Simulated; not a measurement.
# Pt4As4Te4, revPBE: a self-consistent calculation at fixed positions

Program: an electronic-structure code (development build), plane waves with its own PAW datasets. The cell is a known structure type with other elements put in, then strained and with its atoms displaced. It was generated, and needn't be a real material.

## Input

Lengths are in Å, energies in eV and positions fractional. Keys for the starting density, mixing and convergence are left out.

```yaml
crystal:
  lattice:
    - [7.311824, -0.003003, 0.005651]
    - [-0.001609, 3.910723, -0.003913]
    - [0.007411, -0.009578, 9.567429]
  atoms:
    - { symbol: Pt, position: [0.238201, 0.258442, 0.339872] }
    - { symbol: Pt, position: [0.270836, 0.743214, 0.837691] }
    - { symbol: Pt, position: [0.721737, 0.242915, 0.161523] }
    - { symbol: Pt, position: [0.773921, 0.764206, 0.649591] }
    - { symbol: As, position: [0.105567, 0.24602, 0.037109] }
    - { symbol: As, position: [0.414547, 0.752184, 0.537315] }
    - { symbol: As, position: [0.592827, 0.264459, 0.459496] }
    - { symbol: As, position: [0.901646, 0.756959, 0.96304] }
    - { symbol: Te, position: [0.07467, 0.225177, 0.649745] }
    - { symbol: Te, position: [0.406008, 0.756404, 0.147308] }
    - { symbol: Te, position: [0.587957, 0.26479, 0.851984] }
    - { symbol: Te, position: [0.912802, 0.760832, 0.345903] }
kpoints:
  mp_grid: { grid: [3, 5, 2], shift: [0.0, 0.5, 0.0] }
magnetization:
  spin_polarized: false
scf:
  occupations: { method: fermi_dirac }
  lower_state_search: "off"
hamiltonian:
  pseudopotentials: { kind: paw }
  xc: revpbe
basis:
  ecutwfc: 420
```

## Result

- Free energy: -97514.9105 eV per cell, -8126.2425 eV per atom (its zero depends on the PAW datasets)
- Energy extrapolated to zero smearing: -97514.7960 eV per cell
- Valence electrons: 196
- k-points at the start of the run: 16
- Spin: not polarised

Electrons near each atom are the smooth valence density's integral over a sphere (radii in Å: Pt 1.40, As 1.40, Te 1.40). The spheres may overlap, only waves up to 11 Å⁻¹ are summed, and the values aren't ionic charges.

| Atom | Electrons |
|---|---|
| Pt 1 | 16.74 |
| Pt 2 | 16.72 |
| Pt 3 | 16.72 |
| Pt 4 | 16.75 |
| As 5 | 13.85 |
| As 6 | 13.94 |
| As 7 | 13.96 |
| As 8 | 13.84 |
| Te 9 | 13.90 |
| Te 10 | 13.91 |
| Te 11 | 13.89 |
| Te 12 | 13.90 |

Long-wave Fourier components of the smooth valence density, as its integral over the cell times exp(-iG·r), in electrons:

| h k l | d, Å | Re | Im |
|---|---|---|---|
| 0 0 1 | 9.567 | -0.53 | -1.07 |
| 1 0 0 | 7.312 | -1.70 | 0.31 |
| 1 0 1 | 5.814 | 9.91 | -0.66 |
| 1 0 -1 | 5.805 | 11.0 | -4.07 |
| 0 0 2 | 4.784 | 5.19 | -0.60 |
| 1 0 2 | 4.006 | 12.8 | -0.09 |
| 1 0 -2 | 4.000 | -15.0 | 2.60 |
| 0 1 0 | 3.911 | 2.34 | 0.15 |
| 2 0 0 | 3.656 | -12.4 | 1.25 |
| 0 1 -1 | 3.623 | 17.6 | -1.06 |
| 0 1 1 | 3.617 | -18.5 | -0.11 |
| 1 -1 0 | 3.450 | 4.23 | -0.18 |
| 1 1 0 | 3.447 | 3.53 | 2.51 |
| 2 0 1 | 3.417 | 6.07 | 0.71 |

This state isn't known to be the ground state.
